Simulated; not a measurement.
# ReTmO5Ba2, a composed functional: a self-consistent calculation at fixed positions

Program: an electronic-structure code (development build), plane waves with its own PAW datasets. The cell is a crystal's, with a point defect. It was generated, and needn't be a real material.

## Input

Lengths are in Å, energies in eV and positions fractional. Keys for the starting density, mixing and convergence are left out.

```yaml
crystal:
  lattice:
    - [-0.037102, 4.282233, 4.353778]
    - [4.335694, 0.075679, 4.240997]
    - [4.383664, 4.217423, 0.027709]
  atoms:
    - { symbol: Re, position: [0.003799, 0.995545, 0.043057] }
    - { symbol: Tm, position: [0.486275, 0.523372, 0.502996] }
    - { symbol: O, position: [0.761049, 0.289318, 0.263479] }
    - { symbol: O, position: [0.244774, 0.7844, 0.277438] }
    - { symbol: O, position: [0.225976, 0.796484, 0.764583] }
    - { symbol: O, position: [0.292022, 0.263745, 0.688118] }
    - { symbol: O, position: [0.686851, 0.807948, 0.242899] }
    - { symbol: Ba, position: [0.309551, 0.227989, 0.231588] }
    - { symbol: Ba, position: [0.798392, 0.737076, 0.699663] }
kpoints:
  mp_grid: { grid: [4, 4, 4], shift: [0.5, 0.5, 0.5] }
magnetization:
  spin_polarized: false
scf:
  occupations: { method: fermi_dirac }
  lower_state_search: "off"
hamiltonian:
  pseudopotentials: { kind: paw }
  xc:
    exchange: { pbe: { weight: 1.0, kappa: 0.612, mu: 0.2713 } }
    correlation: lyp
basis:
  ecutwfc: 420
```

## Result

- Free energy: -38707.2482 eV per cell, -4300.8054 eV per atom (its zero depends on the PAW datasets)
- Energy extrapolated to zero smearing: -38706.9961 eV per cell
- Valence electrons: 88
- k-points at the start of the run: 32
- Spin: not polarised

Electrons near each atom are the smooth valence density's integral over a sphere (radii in Å: Re 1.40, Tm 1.40, O 0.95, Ba 1.40). The spheres may overlap, only waves up to 11 Å⁻¹ are summed, and the values aren't ionic charges.

| Atom | Electrons |
|---|---|
| Re 1 | 13.35 |
| Tm 2 | 21.67 |
| O 3 | 5.63 |
| O 4 | 5.75 |
| O 5 | 5.60 |
| O 6 | 5.66 |
| O 7 | 5.67 |
| Ba 8 | 7.41 |
| Ba 9 | 7.35 |

Long-wave Fourier components of the smooth valence density, as its integral over the cell times exp(-iG·r), in electrons:

| h k l | d, Å | Re | Im |
|---|---|---|---|
| 1 0 0 | 5.036 | -10.4 | -7.55 |
| 1 1 1 | 4.980 | -9.81 | -6.48 |
| 0 0 1 | 4.933 | -12.3 | -8.88 |
| 0 1 0 | 4.861 | -4.38 | 8.05 |
| 0 1 1 | 4.378 | 23.2 | -7.75 |
| 1 1 0 | 4.281 | 23.5 | -0.25 |
| 1 0 1 | 4.210 | 33.2 | 2.75 |
| 1 0 -1 | 3.091 | 17.6 | 0.94 |
| 2 1 1 | 3.053 | 26.3 | -6.74 |
| 1 1 2 | 3.039 | 26.1 | 4.01 |
| 1 2 1 | 3.031 | 17.6 | -0.78 |
| 1 -1 0 | 3.030 | 24.6 | -1.31 |
| 0 1 -1 | 2.953 | 25.8 | 2.05 |
| 1 -1 -1 | 2.645 | -11.7 | -6.51 |

This state isn't known to be the ground state.
